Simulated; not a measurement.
# NaF3Co, PBE: a self-consistent calculation at fixed positions

Program: an electronic-structure code (development build), plane waves with its own PAW datasets. The cell is a known structure type with other elements put in, then strained and with its atoms displaced. It was generated, and needn't be a real material.

## Input

Lengths are in Å, energies in eV and positions fractional. Keys for the starting density, mixing and convergence are left out.

```yaml
crystal:
  lattice:
    - [3.907131, 0.00525, 0.023519]
    - [0.00525, 3.864789, 0.039298]
    - [0.023519, 0.039298, 3.897209]
  atoms:
    - { symbol: Na, position: [0.982896, 0.98271, 0.975861] }
    - { symbol: F, position: [0.950802, 0.432686, 0.561039] }
    - { symbol: F, position: [0.500243, 0.035678, 0.573951] }
    - { symbol: F, position: [0.531574, 0.51225, 0.053598] }
    - { symbol: Co, position: [0.48506, 0.512299, 0.505429] }
kpoints:
  mp_grid: { grid: [5, 5, 5], shift: [0.5, 0.0, 0.0] }
magnetization:
  spin_polarized: false
scf:
  occupations: { method: fermi_dirac }
  lower_state_search: "off"
hamiltonian:
  pseudopotentials: { kind: paw }
  xc: pbe
basis:
  ecutwfc: 420
```

## Result

- Free energy: -9038.2978 eV per cell, -1807.6596 eV per atom (its zero depends on the PAW datasets)
- Energy extrapolated to zero smearing: -9038.2553 eV per cell
- Valence electrons: 47
- k-points at the start of the run: 63
- Spin: not polarised

Electrons near each atom are the smooth valence density's integral over a sphere (radii in Å: Na 1.40, F 0.96, Co 1.39). The spheres may overlap, only waves up to 11 Å⁻¹ are summed, and the values aren't ionic charges.

| Atom | Electrons |
|---|---|
| Na 1 | 8.18 |
| F 2 | 6.73 |
| F 3 | 6.74 |
| F 4 | 6.77 |
| Co 5 | 17.52 |

Long-wave Fourier components of the smooth valence density, as its integral over the cell times exp(-iG·r), in electrons:

| h k l | d, Å | Re | Im |
|---|---|---|---|
| 1 0 0 | 3.907 | -12.9 | 2.56 |
| 0 0 1 | 3.896 | -12.1 | 4.61 |
| 0 1 0 | 3.864 | -12.3 | -1.53 |
| 1 0 1 | 2.776 | 13.2 | 3.14 |
| 0 1 1 | 2.772 | 14.5 | 6.01 |
| 1 1 0 | 2.751 | 14.3 | -2.19 |
| 1 -1 0 | 2.744 | 13.1 | 0.87 |
| 1 0 -1 | 2.743 | 13.7 | -0.49 |
| 0 1 -1 | 2.716 | 11.8 | 0.34 |
| 1 1 1 | 2.272 | 6.20 | -1.66 |
| 1 -1 -1 | 2.250 | 7.49 | 1.97 |
| 1 -1 1 | 2.237 | 7.47 | -5.76 |
| 1 1 -1 | 2.223 | 5.91 | 5.15 |
| 2 0 0 | 1.954 | 25.0 | 3.65 |

This state isn't known to be the ground state.
